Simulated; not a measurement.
# Pb2C4S2N4, a composed functional: a self-consistent calculation at fixed positions

Program: an electronic-structure code (development build), plane waves with its own PAW datasets. The cell is a known structure type with other elements put in, then strained and with its atoms displaced. It was generated, and needn't be a real material.

## Input

Lengths are in Å, energies in eV and positions fractional. Keys for the starting density, mixing and convergence are left out.

```yaml
crystal:
  lattice:
    - [-0.095586, 3.768865, 0.111363]
    - [3.501072, -1.969094, 0.004107]
    - [0.336671, -0.536328, -17.521938]
  atoms:
    - { symbol: Pb, position: [0.962503, 0.002201, 0.251112] }
    - { symbol: Pb, position: [0.036703, 0.997275, 0.749519] }
    - { symbol: C, position: [0.795002, 0.380982, 0.891145] }
    - { symbol: C, position: [0.412109, 0.612602, 0.607204] }
    - { symbol: C, position: [0.196127, 0.609619, 0.108498] }
    - { symbol: C, position: [0.588191, 0.386619, 0.391107] }
    - { symbol: S, position: [0.491262, 0.494837, 0.50055] }
    - { symbol: S, position: [0.998064, 0.507369, 0.999659] }
    - { symbol: "N", position: [0.69709, 0.324867, 0.829226] }
    - { symbol: "N", position: [0.370899, 0.674498, 0.672257] }
    - { symbol: "N", position: [0.303413, 0.674858, 0.172348] }
    - { symbol: "N", position: [0.626139, 0.323328, 0.329016] }
kpoints:
  mp_grid: { grid: [6, 5, 1], shift: [0.5, 0.0, 0.5] }
magnetization:
  spin_polarized: false
scf:
  occupations: { method: cold, width: 0.0963 }
  lower_state_search: "off"
hamiltonian:
  pseudopotentials: { kind: paw }
  xc: { exchange: { rpbe: 0.43, pbe: 0.57 }, correlation: lda }
basis:
  ecutwfc: 420
```

## Result

- Free energy: -28444.7682 eV per cell, -2370.3974 eV per atom (its zero depends on the PAW datasets)
- Energy extrapolated to zero smearing: -28444.7682 eV per cell
- Valence electrons: 76
- k-points at the start of the run: 15
- Spin: not polarised

Electrons near each atom are the smooth valence density's integral over a sphere (radii in Å: Pb 1.40, C 1.06, S 1.32, N 1.02). The spheres may overlap, only waves up to 11 Å⁻¹ are summed, and the values aren't ionic charges.

| Atom | Electrons |
|---|---|
| Pb 1 | 11.84 |
| Pb 2 | 11.84 |
| C 3 | 4.78 |
| C 4 | 4.37 |
| C 5 | 4.60 |
| C 6 | 4.56 |
| S 7 | 5.18 |
| S 8 | 5.28 |
| N 9 | 5.55 |
| N 10 | 5.33 |
| N 11 | 5.45 |
| N 12 | 5.45 |

Long-wave Fourier components of the smooth valence density, as its integral over the cell times exp(-iG·r), in electrons:

| h k l | d, Å | Re | Im |
|---|---|---|---|
| 0 0 1 | 17.501 | -0.14 | 0.00 |
| 0 0 2 | 8.751 | -21.5 | 0.19 |
| 0 0 3 | 5.834 | 0.28 | 0.14 |
| 0 0 4 | 4.375 | 11.0 | -0.20 |
| 0 0 5 | 3.500 | -0.40 | 0.17 |
| 0 1 0 | 3.451 | -3.96 | -0.11 |
| 0 1 -1 | 3.386 | 0.11 | 0.13 |
| 0 1 1 | 3.385 | -0.31 | 0.17 |
| 1 -1 0 | 3.372 | 5.69 | -0.12 |
| 1 -1 -1 | 3.345 | -13.2 | -0.21 |
| 1 -1 1 | 3.279 | -10.4 | -0.25 |
| 1 0 0 | 3.236 | 5.55 | -0.04 |
| 1 0 -1 | 3.212 | 10.2 | 0.25 |
| 0 1 -2 | 3.210 | -36.3 | -0.20 |

This state isn't known to be the ground state.
